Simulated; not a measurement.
# P20In10Cd5, r2SCAN: a self-consistent calculation at fixed positions

Program: an electronic-structure code (development build), plane waves with its own PAW datasets. The cell is a slab in vacuum. It was generated, and needn't be a real material.

## Input

Lengths are in Å, energies in eV and positions fractional. Keys for the starting density, mixing and convergence are left out.

```yaml
crystal:
  lattice:
    - [5.549687, 0.0, 0.0]
    - [-0.065747, -5.632643, 0.0]
    - [0.0, 0.0, 38.177078]
  atoms:
    - { symbol: P, position: [0.558691, 0.484679, 0.054108] }
    - { symbol: P, position: [0.038244, 0.952073, 0.189161] }
    - { symbol: P, position: [0.470128, 0.52816, 0.320457] }
    - { symbol: P, position: [0.959984, 0.993779, 0.459164] }
    - { symbol: P, position: [0.45724, 0.504774, 0.595769] }
    - { symbol: P, position: [0.498853, 0.035446, 0.124419] }
    - { symbol: P, position: [0.972964, 0.523299, 0.254425] }
    - { symbol: P, position: [0.432428, 0.046531, 0.39309] }
    - { symbol: P, position: [0.909616, 0.478334, 0.530313] }
    - { symbol: P, position: [0.336983, 0.983595, 0.666997] }
    - { symbol: P, position: [0.023988, 0.071287, 0.048059] }
    - { symbol: P, position: [0.448617, 0.54566, 0.182111] }
    - { symbol: P, position: [0.011528, 0.034637, 0.323438] }
    - { symbol: P, position: [0.435116, 0.615888, 0.454837] }
    - { symbol: P, position: [0.917237, 0.09396, 0.596213] }
    - { symbol: P, position: [0.999943, 0.523517, 0.117908] }
    - { symbol: P, position: [0.515457, 0.080341, 0.255032] }
    - { symbol: P, position: [0.990944, 0.51694, 0.392892] }
    - { symbol: P, position: [0.465477, 0.993749, 0.520693] }
    - { symbol: P, position: [0.942585, 0.576865, 0.669648] }
    - { symbol: In, position: [0.330764, 0.83513, 0.024954] }
    - { symbol: In, position: [0.790369, 0.289364, 0.150944] }
    - { symbol: In, position: [0.223452, 0.781309, 0.287639] }
    - { symbol: In, position: [0.770726, 0.247175, 0.421508] }
    - { symbol: In, position: [0.203507, 0.821571, 0.563023] }
    - { symbol: Cd, position: [0.314031, 0.305953, 0.086341] }
    - { symbol: Cd, position: [0.736729, 0.793857, 0.216599] }
    - { symbol: Cd, position: [0.254692, 0.316279, 0.355908] }
    - { symbol: Cd, position: [0.706408, 0.796483, 0.489277] }
    - { symbol: Cd, position: [0.146341, 0.24408, 0.632586] }
    - { symbol: In, position: [0.750585, 0.799297, 0.076377] }
    - { symbol: In, position: [0.305503, 0.296501, 0.222168] }
    - { symbol: In, position: [0.75542, 0.815523, 0.357929] }
    - { symbol: In, position: [0.232529, 0.280497, 0.491792] }
    - { symbol: In, position: [0.700406, 0.769923, 0.632579] }
kpoints:
  mp_grid: { grid: [3, 3, 1], shift: [0.5, 0.5, 0.0] }
magnetization:
  spin_polarized: false
scf:
  occupations: { method: fermi_dirac }
  lower_state_search: "off"
hamiltonian:
  pseudopotentials: { kind: paw }
  xc: r2scan
basis:
  ecutwfc: 500
```

## Result

- Free energy: -112614.1363 eV per cell, -3217.5468 eV per atom (its zero depends on the PAW datasets)
- Energy extrapolated to zero smearing: -112613.7977 eV per cell
- Valence electrons: 330
- k-points at the start of the run: 5
- Spin: not polarised

Electrons near each atom are the smooth valence density's integral over a sphere (radii in Å: P 1.39, In 1.40, Cd 1.40). The spheres may overlap, only waves up to 11 Å⁻¹ are summed, and the values aren't ionic charges.

| Atom | Electrons |
|---|---|
| P 1 | 5.01 |
| P 2 | 4.46 |
| P 3 | 4.71 |
| P 4 | 4.90 |
| P 5 | 4.29 |
| P 6 | 4.48 |
| P 7 | 4.42 |
| P 8 | 4.50 |
| P 9 | 4.16 |
| P 10 | 4.24 |
| P 11 | 4.56 |
| P 12 | 4.54 |
| P 13 | 4.71 |
| P 14 | 4.34 |
| P 15 | 4.80 |
| P 16 | 4.64 |
| P 17 | 4.68 |
| P 18 | 4.69 |
| P 19 | 4.91 |
| P 20 | 4.30 |
| In 21 | 11.47 |
| In 22 | 11.82 |
| In 23 | 11.87 |
| In 24 | 11.89 |
| In 25 | 11.56 |
| Cd 26 | 19.34 |
| Cd 27 | 19.18 |
| Cd 28 | 19.40 |
| Cd 29 | 19.58 |
| Cd 30 | 19.34 |
| In 31 | 11.79 |
| In 32 | 12.04 |
| In 33 | 11.67 |
| In 34 | 11.64 |
| In 35 | 11.76 |

Long-wave Fourier components of the smooth valence density, as its integral over the cell times exp(-iG·r), in electrons:

| h k l | d, Å | Re | Im |
|---|---|---|---|
| 0 0 1 | 38.177 | -70.8 | -109 |
| 0 0 2 | 19.088 | 24.9 | -66.1 |
| 0 0 3 | 12.726 | 8.73 | -8.64 |
| 0 0 4 | 9.544 | -26.5 | -18.0 |
| 0 0 5 | 7.635 | 1.53 | -44.4 |
| 0 0 6 | 6.363 | 10.6 | -10.8 |
| 0 1 0 | 5.633 | 10.6 | 2.08 |
| 0 1 1 | 5.572 | -9.76 | 2.33 |
| 0 1 -1 | 5.572 | -3.97 | -6.96 |
| 1 0 0 | 5.549 | -2.96 | -14.4 |
| 1 0 1 | 5.492 | -10.6 | 11.4 |
| 1 0 -1 | 5.492 | -21.9 | -14.6 |
| 0 0 7 | 5.454 | -86.4 | -13.1 |
| 0 1 2 | 5.402 | 7.86 | 0.38 |

This state isn't known to be the ground state.
